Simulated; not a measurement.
# Y2Fe3S6, r2SCAN: a self-consistent calculation at fixed positions

Program: an electronic-structure code (development build), plane waves with its own PAW datasets. The cell is a crystal's, with a point defect. It was generated, and needn't be a real material.

## Input

Lengths are in Å, energies in eV and positions fractional. Keys for the starting density, mixing and convergence are left out.

```yaml
crystal:
  lattice:
    - [4.423679, 5.365892, -0.113893]
    - [4.459324, -5.395998, 0.042241]
    - [0.042693, 0.078575, -5.501933]
  atoms:
    - { symbol: "Y", position: [0.678029, 0.355428, 0.762984] }
    - { symbol: "Y", position: [0.313702, 0.677369, 0.270027] }
    - { symbol: Fe, position: [0.862859, 0.876373, 0.009349] }
    - { symbol: Fe, position: [0.162123, 0.177229, 0.543795] }
    - { symbol: Fe, position: [0.160508, 0.200391, 0.026244] }
    - { symbol: S, position: [0.118925, 0.854793, 0.805146] }
    - { symbol: S, position: [0.942668, 0.11378, 0.237041] }
    - { symbol: S, position: [0.561759, 0.819265, 0.793582] }
    - { symbol: S, position: [0.401643, 0.113802, 0.217752] }
    - { symbol: S, position: [0.843589, 0.591894, 0.257472] }
    - { symbol: S, position: [0.157182, 0.442309, 0.726071] }
kpoints:
  mp_grid: { grid: [3, 3, 4], shift: [0.0, 0.5, 0.0] }
magnetization:
  spin_polarized: false
scf:
  occupations: { method: fermi_dirac }
  lower_state_search: "off"
hamiltonian:
  pseudopotentials: { kind: paw }
  xc: r2scan
basis:
  ecutwfc: 500
```

## Result

- Free energy: -26615.1685 eV per cell, -2419.5608 eV per atom (its zero depends on the PAW datasets)
- Energy extrapolated to zero smearing: -26614.9873 eV per cell
- Valence electrons: 106
- k-points at the start of the run: 19
- Spin: not polarised

Electrons near each atom are the smooth valence density's integral over a sphere (radii in Å: Y 1.40, Fe 1.40, S 1.32). The spheres may overlap, only waves up to 11 Å⁻¹ are summed, and the values aren't ionic charges.

| Atom | Electrons |
|---|---|
| Y 1 | 8.43 |
| Y 2 | 8.48 |
| Fe 3 | 16.03 |
| Fe 4 | 15.74 |
| Fe 5 | 16.33 |
| S 6 | 5.31 |
| S 7 | 5.96 |
| S 8 | 5.16 |
| S 9 | 5.32 |
| S 10 | 5.17 |
| S 11 | 5.42 |

Long-wave Fourier components of the smooth valence density, as its integral over the cell times exp(-iG·r), in electrons:

| h k l | d, Å | Re | Im |
|---|---|---|---|
| 0 1 0 | 6.873 | 16.2 | -13.0 |
| 1 0 0 | 6.826 | 23.3 | -16.8 |
| 0 0 1 | 5.500 | 17.5 | 0.27 |
| 1 -1 0 | 5.379 | 32.6 | 4.38 |
| 1 1 0 | 4.441 | -9.37 | -11.9 |
| 1 0 1 | 4.348 | 4.31 | 9.11 |
| 0 1 -1 | 4.307 | 5.62 | 11.7 |
| 0 1 1 | 4.282 | 15.9 | 5.35 |
| 1 0 -1 | 4.220 | 12.0 | 12.1 |
| 1 -1 1 | 3.902 | 16.0 | 0.96 |
| 1 -1 -1 | 3.791 | 9.68 | 0.80 |
| 1 1 1 | 3.482 | -0.62 | 12.7 |
| 0 2 0 | 3.437 | -20.5 | -5.10 |
| 1 1 -1 | 3.429 | -3.11 | 11.2 |

This state isn't known to be the ground state.
